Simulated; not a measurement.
# Sr4Au4In2, BLYP: a self-consistent calculation at fixed positions

Program: an electronic-structure code (development build), plane waves with its own PAW datasets. The cell is a known structure type with other elements put in, then strained and with its atoms displaced. It was generated, and needn't be a real material.

## Input

Lengths are in Å, energies in eV and positions fractional. Keys for the starting density, mixing and convergence are left out.

```yaml
crystal:
  lattice:
    - [-0.196804, 6.301483, -0.098206]
    - [5.561553, -3.321734, -0.008046]
    - [2.134606, 0.067269, -8.463729]
  atoms:
    - { symbol: Sr, position: [0.505701, 0.704495, 0.620608] }
    - { symbol: Sr, position: [0.85352, 0.331979, 0.860189] }
    - { symbol: Sr, position: [0.512249, 0.388556, 0.329897] }
    - { symbol: Sr, position: [0.204591, 0.744072, 0.166566] }
    - { symbol: Au, position: [0.218632, 0.241483, 0.986221] }
    - { symbol: Au, position: [0.949596, 0.680683, 0.522397] }
    - { symbol: Au, position: [0.69827, 0.665487, 0.991312] }
    - { symbol: Au, position: [0.007159, 0.261698, 0.495119] }
    - { symbol: In, position: [0.191816, 0.027505, 0.734491] }
    - { symbol: In, position: [0.782008, 0.951451, 0.250651] }
kpoints:
  mp_grid: { grid: [4, 4, 2], shift: [0.0, 0.0, 0.0] }
magnetization:
  spin_polarized: false
scf:
  occupations: { method: tetrahedron }
  lower_state_search: "off"
hamiltonian:
  pseudopotentials: { kind: paw }
  xc: blyp
basis:
  ecutwfc: 420
```

## Result

- Free energy: -78164.6909 eV per cell, -7816.4691 eV per atom (its zero depends on the PAW datasets)
- Valence electrons: 142
- k-points at the start of the run: 20
- Spin: not polarised

Electrons near each atom are the smooth valence density's integral over a sphere (radii in Å: Sr 1.40, Au 1.40, In 1.40). The spheres may overlap, only waves up to 11 Å⁻¹ are summed, and the values aren't ionic charges.

| Atom | Electrons |
|---|---|
| Sr 1 | 8.06 |
| Sr 2 | 8.06 |
| Sr 3 | 8.12 |
| Sr 4 | 8.02 |
| Au 5 | 17.88 |
| Au 6 | 17.86 |
| Au 7 | 17.84 |
| Au 8 | 17.84 |
| In 9 | 11.46 |
| In 10 | 11.54 |

Long-wave Fourier components of the smooth valence density, as its integral over the cell times exp(-iG·r), in electrons:

| h k l | d, Å | Re | Im |
|---|---|---|---|
| 0 0 1 | 8.438 | -1.76 | 1.89 |
| 1 -1 0 | 5.573 | 33.9 | 0.32 |
| 0 1 0 | 5.274 | -6.30 | 0.97 |
| 1 0 0 | 5.247 | 27.3 | 3.99 |
| 0 1 1 | 5.096 | 6.66 | -3.68 |
| 1 -1 -1 | 4.896 | 11.3 | -2.96 |
| 1 0 1 | 4.799 | -10.8 | 2.14 |
| 1 -1 1 | 4.437 | 29.7 | -3.09 |
| 0 0 2 | 4.219 | 31.7 | -1.06 |
| 1 0 -1 | 4.176 | -29.1 | -9.33 |
| 0 1 -1 | 4.033 | -3.56 | -2.96 |
| 0 1 2 | 3.803 | -3.49 | -9.87 |
| 1 0 2 | 3.567 | 11.9 | 3.66 |
| 1 -1 -2 | 3.551 | 16.8 | -1.80 |

This state isn't known to be the ground state.
